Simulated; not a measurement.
# Cl8Cu2Rb4, r2SCAN: a self-consistent calculation at fixed positions

Program: an electronic-structure code (development build), plane waves with its own PAW datasets. The cell is a slab in vacuum. It was generated, and needn't be a real material.

## Input

Lengths are in Å, energies in eV and positions fractional. Keys for the starting density, mixing and convergence are left out.

```yaml
crystal:
  lattice:
    - [7.303724, 0.0, 0.0]
    - [0.28688, 8.707376, 0.0]
    - [0.0, 0.0, 22.44323596]
  atoms:
    - { symbol: Cl, position: [0.01429, 0.904698, 0.52970407] }
    - { symbol: Cl, position: [0.512799, 0.566925, 0.58624442] }
    - { symbol: Cl, position: [0.993675, 0.402206, 0.43479824] }
    - { symbol: Cl, position: [0.515649, 0.731353, 0.38156643] }
    - { symbol: Cl, position: [0.786666, 0.21404, 0.55052247] }
    - { symbol: Cl, position: [0.273055, 0.220743, 0.55851196] }
    - { symbol: Cl, position: [0.228362, 0.064203, 0.41360752] }
    - { symbol: Cl, position: [0.715271, 0.056699, 0.40124273] }
    - { symbol: Cu, position: [0.995554, 0.140401, 0.47816333] }
    - { symbol: Cu, position: [0.516431, 0.316555, 0.62126674] }
    - { symbol: Rb, position: [0.0215, 0.553874, 0.58362859] }
    - { symbol: Rb, position: [0.496263, 0.914351, 0.52070237] }
    - { symbol: Rb, position: [0.997926, 0.742262, 0.37873326] }
    - { symbol: Rb, position: [0.49035, 0.377369, 0.44115728] }
kpoints:
  mp_grid: { grid: [3, 2, 1], shift: [0.5, 0.5, 0.0] }
magnetization:
  spin_polarized: false
scf:
  occupations: { method: cold, width: 0.2906 }
  lower_state_search: "off"
hamiltonian:
  pseudopotentials: { kind: paw }
  xc: r2scan
efield:
  axis: 3
  dipole_correction: true
  amplitude: 0.188
basis:
  ecutwfc: 500
```

## Result

- Free energy: -35061.1487 eV per cell, -2504.3678 eV per atom (its zero depends on the PAW datasets)
- Energy extrapolated to zero smearing: -35061.1982 eV per cell
- Valence electrons: 130
- k-points at the start of the run: 3
- Spin: not polarised

Electrons near each atom are the smooth valence density's integral over a sphere (radii in Å: Cl 1.28, Cu 1.40, Rb 1.40). The spheres may overlap, only waves up to 11 Å⁻¹ are summed, and the values aren't ionic charges.

| Atom | Electrons |
|---|---|
| Cl 1 | 6.20 |
| Cl 2 | 6.21 |
| Cl 3 | 6.17 |
| Cl 4 | 6.13 |
| Cl 5 | 6.21 |
| Cl 6 | 6.21 |
| Cl 7 | 6.17 |
| Cl 8 | 6.10 |
| Cu 9 | 18.28 |
| Cu 10 | 18.09 |
| Rb 11 | 7.44 |
| Rb 12 | 7.46 |
| Rb 13 | 7.43 |
| Rb 14 | 7.45 |

Long-wave Fourier components of the smooth valence density, as its integral over the cell times exp(-iG·r), in electrons:

| h k l | d, Å | Re | Im |
|---|---|---|---|
| 0 0 1 | 22.443 | -112 | 0.95 |
| 0 0 2 | 11.222 | 67.9 | -1.66 |
| 0 1 0 | 8.707 | 5.76 | -30.2 |
| 0 1 1 | 8.118 | 5.29 | 15.4 |
| 0 1 -1 | 8.118 | -21.8 | 40.1 |
| 0 0 3 | 7.481 | -17.7 | 1.48 |
| 1 0 0 | 7.300 | -0.25 | 1.44 |
| 1 0 1 | 6.942 | -3.78 | -14.7 |
| 1 0 -1 | 6.942 | -4.52 | 13.4 |
| 0 1 2 | 6.879 | -2.61 | -2.83 |
| 0 1 -2 | 6.879 | 31.2 | -39.8 |
| 1 0 2 | 6.119 | 14.1 | 19.8 |
| 1 0 -2 | 6.119 | 15.1 | -21.9 |
| 1 1 0 | 5.687 | 17.3 | 3.54 |

This state isn't known to be the ground state.
